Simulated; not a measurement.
# In4O8V2, a composed functional: a self-consistent calculation at fixed positions

Program: an electronic-structure code (development build), plane waves with its own PAW datasets. The cell is a known structure type with other elements put in, at an estimated volume. It was generated, and needn't be a real material.

## Input

Lengths are in Å, energies in eV and positions fractional. Keys for the starting density, mixing and convergence are left out.

```yaml
crystal:
  lattice:
    - [0.0, 4.471765, 4.471765]
    - [4.471765, 0.0, 4.471765]
    - [4.471765, 4.471765, 0.0]
  atoms:
    - { symbol: In, position: [0.625, 0.625, 0.625] }
    - { symbol: In, position: [0.125, 0.625, 0.625] }
    - { symbol: In, position: [0.625, 0.625, 0.125] }
    - { symbol: In, position: [0.625, 0.125, 0.625] }
    - { symbol: O, position: [0.865, 0.865, 0.865] }
    - { symbol: O, position: [0.845, 0.385, 0.385] }
    - { symbol: O, position: [0.865, 0.865, 0.405] }
    - { symbol: O, position: [0.385, 0.845, 0.385] }
    - { symbol: O, position: [0.405, 0.865, 0.865] }
    - { symbol: O, position: [0.385, 0.385, 0.385] }
    - { symbol: O, position: [0.865, 0.405, 0.865] }
    - { symbol: O, position: [0.385, 0.385, 0.845] }
    - { symbol: V, position: [0.0, 0.0, 0.0] }
    - { symbol: V, position: [0.25, 0.25, 0.25] }
kpoints:
  mp_grid: { grid: [4, 4, 4], shift: [0.0, 0.0, 0.0] }
magnetization:
  spin_polarized: false
scf:
  occupations: { method: fermi_dirac }
  lower_state_search: "off"
hamiltonian:
  pseudopotentials: { kind: paw }
  xc:
    exchange: { pbe: { weight: 1.0, kappa: 1.213, mu: 0.1927 } }
    correlation: pbesol
basis:
  ecutwfc: 420
```

## Result

- Free energy: -32716.5379 eV per cell, -2336.8956 eV per atom (its zero depends on the PAW datasets)
- Energy extrapolated to zero smearing: -32716.2136 eV per cell
- Valence electrons: 126
- k-points at the start of the run: 8
- Spin: not polarised

Electrons near each atom are the smooth valence density's integral over a sphere (radii in Å: In 1.40, O 0.95, V 1.40). The spheres may overlap, only waves up to 11 Å⁻¹ are summed, and the values aren't ionic charges.

| Atom | Electrons |
|---|---|
| In 1 | 11.84 |
| In 2 | 11.84 |
| In 3 | 11.84 |
| In 4 | 11.84 |
| O 5 | 5.72 |
| O 6 | 5.72 |
| O 7 | 5.72 |
| O 8 | 5.72 |
| O 9 | 5.72 |
| O 10 | 5.72 |
| O 11 | 5.72 |
| O 12 | 5.72 |
| V 13 | 12.07 |
| V 14 | 12.07 |

Long-wave Fourier components of the smooth valence density, as its integral over the cell times exp(-iG·r), in electrons:

| h k l | d, Å | Re | Im |
|---|---|---|---|
| 0 0 1 | 5.163 | -6.83 | 6.83 |
| 0 1 0 | 5.163 | -6.83 | 6.83 |
| 1 0 0 | 5.163 | -6.83 | 6.83 |
| 1 1 1 | 5.163 | -6.83 | -6.83 |
| 0 1 -1 | 3.162 | 17.8 | 0.00 |
| 1 0 -1 | 3.162 | 17.8 | 0.00 |
| 1 1 2 | 3.162 | 17.8 | 0.00 |
| 1 -1 0 | 3.162 | 17.8 | 0.00 |
| 1 2 1 | 3.162 | 17.8 | 0.00 |
| 2 1 1 | 3.162 | 17.8 | 0.00 |
| 1 1 -1 | 2.697 | 16.7 | -16.7 |
| 1 2 0 | 2.697 | 16.7 | 16.7 |
| 2 1 0 | 2.697 | 16.7 | 16.7 |
| 2 2 1 | 2.697 | 16.7 | -16.7 |

This state isn't known to be the ground state.
